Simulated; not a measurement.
# Ru2O2Ge, a composed functional: a self-consistent calculation at fixed positions

Program: an electronic-structure code (development build), plane waves with its own PAW datasets. The cell is a known structure type with other elements put in, at an estimated volume. It was generated, and needn't be a real material.

## Input

Lengths are in Å, energies in eV and positions fractional. Keys for the starting density, mixing and convergence are left out.

```yaml
crystal:
  lattice:
    - [0.0, 3.328061, 0.0]
    - [3.328061, 0.0, 0.0]
    - [1.66403, 1.66403, -5.274913]
  atoms:
    - { symbol: Ru, position: [0.34094, 0.34094, 0.31812] }
    - { symbol: Ru, position: [0.65906, 0.65906, 0.68188] }
    - { symbol: O, position: [0.25, 0.75, 0.5] }
    - { symbol: O, position: [0.75, 0.25, 0.5] }
    - { symbol: Ge, position: [0.0, 0.0, 0.0] }
kpoints:
  mp_grid: { grid: [4, 4, 2], shift: [0, 0, 0] }
magnetization:
  spin_polarized: false
scf:
  occupations: { method: fermi_dirac, width: 0.0135 }
hamiltonian:
  pseudopotentials: { kind: paw }
  xc:
    exchange: pbe
    correlation: pbe
    exx: [{ coeff: 0.187, omega: 1.035 }, { coeff: 0.121 }]
basis:
  ecutwfc: 420
```

## Result

The hybrid ran on the mesh above. Its free energy and density were then corrected to a 6×6×4 mesh, by adding the change that a PBE run showed between the two meshes.

- Free energy: -17182.5168 eV per cell, -3436.5034 eV per atom (its zero depends on the PAW datasets)
- Valence electrons: 58
- k-points at the start of the run: 14
- Spin: not polarised

Electrons near each atom are the smooth valence density's integral over a sphere (radii in Å: Ru 1.40, O 0.95, Ge 1.40). The spheres may overlap, only waves up to 11 Å⁻¹ are summed, and the values aren't ionic charges.

| Atom | Electrons |
|---|---|
| Ru 1 | 15.92 |
| Ru 2 | 15.92 |
| O 3 | 5.97 |
| O 4 | 5.97 |
| Ge 5 | 12.84 |

Long-wave Fourier components of the smooth valence density, as its integral over the cell times exp(-iG·r), in electrons:

| h k l | d, Å | Re | Im |
|---|---|---|---|
| 0 0 1 | 5.275 | -9.64 | 0.00 |
| 0 1 0 | 3.174 | -0.96 | 0.00 |
| 1 0 0 | 3.174 | -0.96 | 0.00 |
| 0 1 1 | 3.174 | -0.97 | 0.00 |
| 1 0 1 | 3.174 | -0.97 | 0.00 |
| 0 0 2 | 2.638 | 5.96 | 0.00 |
| 0 1 2 | 2.417 | 23.4 | 0.00 |
| 0 1 -1 | 2.417 | 23.5 | 0.00 |
| 1 0 2 | 2.417 | 23.4 | 0.00 |
| 1 0 -1 | 2.417 | 23.5 | 0.00 |
| 1 -1 0 | 2.353 | 15.9 | 0.00 |
| 1 1 1 | 2.353 | 15.9 | 0.00 |
| 1 1 0 | 2.149 | 8.82 | 0.00 |
| 1 1 2 | 2.149 | 8.83 | 0.00 |

This state isn't known to be the ground state.
